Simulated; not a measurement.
# F3KMnVIr3, a composed functional: a self-consistent calculation at fixed positions

Program: an electronic-structure code (development build), plane waves with its own PAW datasets. The cell is a stack of two films. It was generated, and needn't be a real material.

## Input

Lengths are in Å, energies in eV and positions fractional. Keys for the starting density, mixing and convergence are left out.

```yaml
crystal:
  lattice:
    - [3.883852, 0.002051, 0.08622]
    - [0.002051, 3.935166, 0.12352]
    - [0.186368, 0.266991, 8.596022]
  atoms:
    - { symbol: F, position: [0.013864, 0.055646, 0.144133] }
    - { symbol: F, position: [0.051478, 0.568494, 0.388608] }
    - { symbol: F, position: [0.560807, 0.544925, 0.158648] }
    - { symbol: K, position: [0.607332, 0.064185, 0.421615] }
    - { symbol: Mn, position: [0.050562, 0.623692, 0.126646] }
    - { symbol: V, position: [0.110649, 0.438781, 0.891772] }
    - { symbol: Ir, position: [0.095528, 0.870683, 0.69006] }
    - { symbol: Ir, position: [0.648158, 0.375297, 0.696567] }
    - { symbol: Ir, position: [0.637803, 0.937636, 0.86537] }
kpoints:
  mp_grid: { grid: [5, 5, 2], shift: [0.0, 0.5, 0.5] }
magnetization:
  spin_polarized: false
scf:
  occupations: { method: cold, width: 0.0106 }
  lower_state_search: "off"
hamiltonian:
  pseudopotentials: { kind: paw }
  xc: { exchange: { b88: 0.44, rpw86: 0.56 }, correlation: pbe }
basis:
  ecutwfc: 420
```

## Result

- Free energy: -46813.5410 eV per cell, -5201.5046 eV per atom (its zero depends on the PAW datasets)
- Energy extrapolated to zero smearing: -46813.5409 eV per cell
- Valence electrons: 109
- k-points at the start of the run: 25
- Spin: not polarised

Electrons near each atom are the smooth valence density's integral over a sphere (radii in Å: F 0.96, K 1.40, Mn 1.40, V 1.40, Ir 1.40). The spheres may overlap, only waves up to 11 Å⁻¹ are summed, and the values aren't ionic charges.

| Atom | Electrons |
|---|---|
| F 1 | 6.78 |
| F 2 | 6.66 |
| F 3 | 6.71 |
| K 4 | 7.97 |
| Mn 5 | 15.36 |
| V 6 | 12.69 |
| Ir 7 | 16.31 |
| Ir 8 | 16.46 |
| Ir 9 | 16.57 |

Long-wave Fourier components of the smooth valence density, as its integral over the cell times exp(-iG·r), in electrons:

| h k l | d, Å | Re | Im |
|---|---|---|---|
| 0 0 1 | 8.577 | 14.3 | 19.7 |
| 0 0 2 | 4.289 | -18.6 | -6.22 |
| 0 1 0 | 3.929 | -6.54 | 9.31 |
| 1 0 0 | 3.881 | 15.0 | 5.86 |
| 0 1 1 | 3.660 | -1.09 | 14.7 |
| 1 0 1 | 3.596 | 1.28 | -10.7 |
| 0 1 -1 | 3.491 | -10.5 | -4.03 |
| 1 0 -1 | 3.479 | 13.1 | 4.95 |
| 0 1 2 | 2.992 | 6.44 | 5.41 |
| 1 0 2 | 2.942 | -3.55 | -13.8 |
| 0 0 3 | 2.859 | -9.92 | -16.1 |
| 1 0 -2 | 2.817 | 3.83 | 6.69 |
| 0 1 -2 | 2.811 | -5.36 | -8.49 |
| 1 -1 0 | 2.763 | -14.9 | -5.31 |

This state isn't known to be the ground state.
